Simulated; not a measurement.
# Er2B6Mo2, PBE: a self-consistent calculation at fixed positions

Program: an electronic-structure code (development build), plane waves with its own PAW datasets. The cell is strained, with displaced atoms. It was generated, and needn't be a real material.

## Input

Lengths are in Å, energies in eV and positions fractional. Keys for the starting density, mixing and convergence are left out.

```yaml
crystal:
  lattice:
    - [7.127288, -0.088641, -0.178693]
    - [-0.041139, 3.22159, -0.046505]
    - [-1.278024, -0.06384, 5.214566]
  atoms:
    - { symbol: Er, position: [0.296407, 0.259557, 0.823656] }
    - { symbol: Er, position: [0.7068, 0.764077, 0.178615] }
    - { symbol: B, position: [0.989647, 0.236902, 0.402276] }
    - { symbol: B, position: [0.002651, 0.749711, 0.58511] }
    - { symbol: Mo, position: [0.773747, 0.240159, 0.685285] }
    - { symbol: Mo, position: [0.221525, 0.742783, 0.306609] }
    - { symbol: B, position: [0.992807, 0.244233, 0.083416] }
    - { symbol: B, position: [0.99926, 0.726046, 0.906144] }
    - { symbol: B, position: [0.47737, 0.251455, 0.415866] }
    - { symbol: B, position: [0.519627, 0.750709, 0.579376] }
kpoints:
  mp_grid: { grid: [3, 6, 4], shift: [0.5, 0.5, 0.5] }
magnetization:
  spin_polarized: false
scf:
  occupations: { method: fermi_dirac }
  lower_state_search: "off"
hamiltonian:
  pseudopotentials: { kind: paw }
  xc: pbe
basis:
  ecutwfc: 420
```

## Result

- Free energy: -35024.6120 eV per cell, -3502.4612 eV per atom (its zero depends on the PAW datasets)
- Energy extrapolated to zero smearing: -35024.0830 eV per cell
- Valence electrons: 90
- k-points at the start of the run: 36
- Spin: not polarised

Electrons near each atom are the smooth valence density's integral over a sphere (radii in Å: Er 1.40, B 1.15, Mo 1.40). The spheres may overlap, only waves up to 11 Å⁻¹ are summed, and the values aren't ionic charges.

| Atom | Electrons |
|---|---|
| Er 1 | 20.16 |
| Er 2 | 20.21 |
| B 3 | 3.20 |
| B 4 | 3.18 |
| Mo 5 | 12.89 |
| Mo 6 | 12.85 |
| B 7 | 3.25 |
| B 8 | 3.23 |
| B 9 | 3.05 |
| B 10 | 3.05 |

Long-wave Fourier components of the smooth valence density, as its integral over the cell times exp(-iG·r), in electrons:

| h k l | d, Å | Re | Im |
|---|---|---|---|
| 1 0 0 | 6.877 | -1.84 | 0.38 |
| 0 0 1 | 5.179 | 4.04 | -0.42 |
| 1 0 -1 | 4.786 | -13.3 | -0.08 |
| 1 0 1 | 3.696 | 9.34 | -1.09 |
| 2 0 0 | 3.439 | -33.5 | 0.44 |
| 2 0 -1 | 3.291 | 10.9 | 0.01 |
| 0 1 0 | 3.220 | 0.52 | -0.04 |
| 1 -1 0 | 2.952 | 12.7 | 2.38 |
| 1 1 0 | 2.881 | -12.9 | 3.32 |
| 0 1 -1 | 2.772 | -33.9 | 1.33 |
| 0 1 1 | 2.698 | 33.0 | -1.29 |
| 1 1 -1 | 2.679 | -10.5 | 0.23 |
| 1 0 -2 | 2.666 | -25.7 | 0.24 |
| 1 -1 -1 | 2.664 | 9.47 | 0.08 |

This state isn't known to be the ground state.
